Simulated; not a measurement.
# Li4Tl2Mg2, revPBE: a self-consistent calculation at fixed positions

Program: an electronic-structure code (development build), plane waves with its own PAW datasets. The cell is a known structure type with other elements put in, at an estimated volume, with no exact symmetry. It was generated, and needn't be a real material.

## Input

Lengths are in Å, energies in eV and positions fractional. Keys for the starting density, mixing and convergence are left out.

```yaml
crystal:
  lattice:
    - [-3.45161903, 7.05325323, 3.31399156]
    - [3.48767691, -0.06540604, 3.48086353]
    - [3.40576032, 3.49544249, 0.01651055]
  atoms:
    - { symbol: Li, position: [0.121255, 0.380049, 0.252727] }
    - { symbol: Li, position: [0.615814, 0.86123, 0.248989] }
    - { symbol: Li, position: [0.390646, 0.152112, 0.724502] }
    - { symbol: Li, position: [0.876004, 0.611395, 0.755137] }
    - { symbol: Tl, position: [0.236079, 0.751251, 0.51624] }
    - { symbol: Tl, position: [0.742868, 0.241695, 0.506826] }
    - { symbol: Mg, position: [0.004044, 0.02838, 0.973967] }
    - { symbol: Mg, position: [0.493409, 0.488994, 0.019581] }
kpoints:
  mp_grid: { grid: [3, 4, 5], shift: [0.5, 0.0, 0.0] }
magnetization:
  spin_polarized: false
scf:
  occupations: { method: fermi_dirac }
hamiltonian:
  pseudopotentials: { kind: paw }
  xc: revpbe
basis:
  ecutwfc: 420
```

## Result

- Free energy: -27583.6716 eV per cell, -3447.9589 eV per atom (its zero depends on the PAW datasets)
- Energy extrapolated to zero smearing: -27583.6309 eV per cell
- Valence electrons: 58
- k-points at the start of the run: 31
- Spin: not polarised

Electrons near each atom are the smooth valence density's integral over a sphere (radii in Å: Li 1.40, Tl 1.40, Mg 1.40). The spheres may overlap, only waves up to 11 Å⁻¹ are summed, and the values aren't ionic charges.

| Atom | Electrons |
|---|---|
| Li 1 | 2.64 |
| Li 2 | 2.62 |
| Li 3 | 2.64 |
| Li 4 | 2.63 |
| Tl 5 | 11.31 |
| Tl 6 | 11.31 |
| Mg 7 | 8.77 |
| Mg 8 | 8.78 |

Long-wave Fourier components of the smooth valence density, as its integral over the cell times exp(-iG·r), in electrons:

| h k l | d, Å | Re | Im |
|---|---|---|---|
| 1 0 0 | 7.918 | 0.27 | -0.47 |
| 1 0 1 | 4.221 | 0.16 | 2.03 |
| 0 1 0 | 4.208 | -0.17 | -2.18 |
| 0 1 1 | 4.159 | -0.76 | 0.50 |
| 1 -1 0 | 4.090 | -2.35 | 0.21 |
| 1 1 1 | 3.990 | -2.41 | -0.71 |
| 0 0 1 | 3.962 | -2.37 | 1.57 |
| 2 0 0 | 3.959 | -1.01 | -2.11 |
| 2 0 1 | 3.526 | 23.1 | 1.37 |
| 1 -1 -1 | 3.436 | 22.6 | 2.69 |
| 1 1 0 | 3.429 | 22.6 | 0.80 |
| 2 -1 0 | 3.244 | -1.32 | 0.69 |
| 2 1 1 | 3.166 | 0.90 | -0.61 |
| 1 0 -1 | 3.113 | -0.32 | -2.31 |

This state isn't known to be the ground state.
